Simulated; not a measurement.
# K2As2Er2V2Cl2O2, r2SCAN: a self-consistent calculation at fixed positions

Program: an electronic-structure code (development build), plane waves with its own PAW datasets. The cell is a stack of two films. It was generated, and needn't be a real material.

## Input

Lengths are in Å, energies in eV and positions fractional. Keys for the starting density, mixing and convergence are left out.

```yaml
crystal:
  lattice:
    - [4.202213, 0.005535, -0.003565]
    - [-0.010544, -8.019568, -0.00873]
    - [-0.00763, 0.009809, 8.970232]
  atoms:
    - { symbol: K, position: [0.935657, 0.202828, 0.136037] }
    - { symbol: K, position: [0.424323, 0.930549, 0.442478] }
    - { symbol: As, position: [0.934888, 0.771776, 0.143409] }
    - { symbol: As, position: [0.470818, 0.388558, 0.446288] }
    - { symbol: Er, position: [0.462903, 0.554082, 0.129976] }
    - { symbol: Er, position: [0.932925, 0.584572, 0.441771] }
    - { symbol: V, position: [0.710276, 0.017909, 0.710591] }
    - { symbol: V, position: [0.253987, 0.764859, 0.870895] }
    - { symbol: Cl, position: [0.708283, 0.195933, 0.877986] }
    - { symbol: Cl, position: [0.186163, 0.546083, 0.706694] }
    - { symbol: O, position: [0.688993, 0.855014, 0.876664] }
    - { symbol: O, position: [0.196692, 0.922499, 0.715335] }
kpoints:
  mp_grid: { grid: [4, 3, 2], shift: [0.0, 0.0, 0.5] }
magnetization:
  spin_polarized: false
scf:
  occupations: { method: fermi_dirac, width: 0.0529 }
  lower_state_search: standard
hamiltonian:
  pseudopotentials: { kind: paw }
  xc: r2scan
basis:
  ecutwfc: 500
```

## Result

- Free energy: -46148.9500 eV per cell, -3845.7458 eV per atom (its zero depends on the PAW datasets)
- Energy extrapolated to zero smearing: -46148.7298 eV per cell
- Valence electrons: 144
- k-points at the start of the run: 12
- Spin: not polarised

Electrons near each atom are the smooth valence density's integral over a sphere (radii in Å: K 1.40, As 1.40, Er 1.40, V 1.40, Cl 1.28, O 0.95). The spheres may overlap, only waves up to 11 Å⁻¹ are summed, and the values aren't ionic charges.

| Atom | Electrons |
|---|---|
| K 1 | 7.91 |
| K 2 | 7.89 |
| As 3 | 14.17 |
| As 4 | 14.18 |
| Er 5 | 20.08 |
| Er 6 | 20.16 |
| V 7 | 12.31 |
| V 8 | 12.33 |
| Cl 9 | 6.43 |
| Cl 10 | 6.30 |
| O 11 | 5.62 |
| O 12 | 5.64 |

Long-wave Fourier components of the smooth valence density, as its integral over the cell times exp(-iG·r), in electrons:

| h k l | d, Å | Re | Im |
|---|---|---|---|
| 0 0 1 | 8.970 | -0.87 | -6.34 |
| 0 1 0 | 8.020 | -18.4 | 31.4 |
| 0 1 -1 | 5.985 | 10.3 | -21.5 |
| 0 1 1 | 5.972 | 12.9 | 42.7 |
| 0 0 2 | 4.485 | 4.19 | -1.19 |
| 1 0 0 | 4.202 | -3.86 | 5.13 |
| 0 2 0 | 4.010 | 12.7 | -6.03 |
| 0 1 -2 | 3.918 | -22.5 | -5.04 |
| 0 1 2 | 3.911 | -21.0 | -0.75 |
| 1 0 -1 | 3.808 | -5.43 | 1.86 |
| 1 0 1 | 3.803 | 1.95 | -1.68 |
| 1 -1 0 | 3.726 | -4.78 | -2.98 |
| 1 1 0 | 3.718 | 14.6 | 23.9 |
| 0 2 -1 | 3.664 | -18.0 | -9.62 |

This state isn't known to be the ground state.
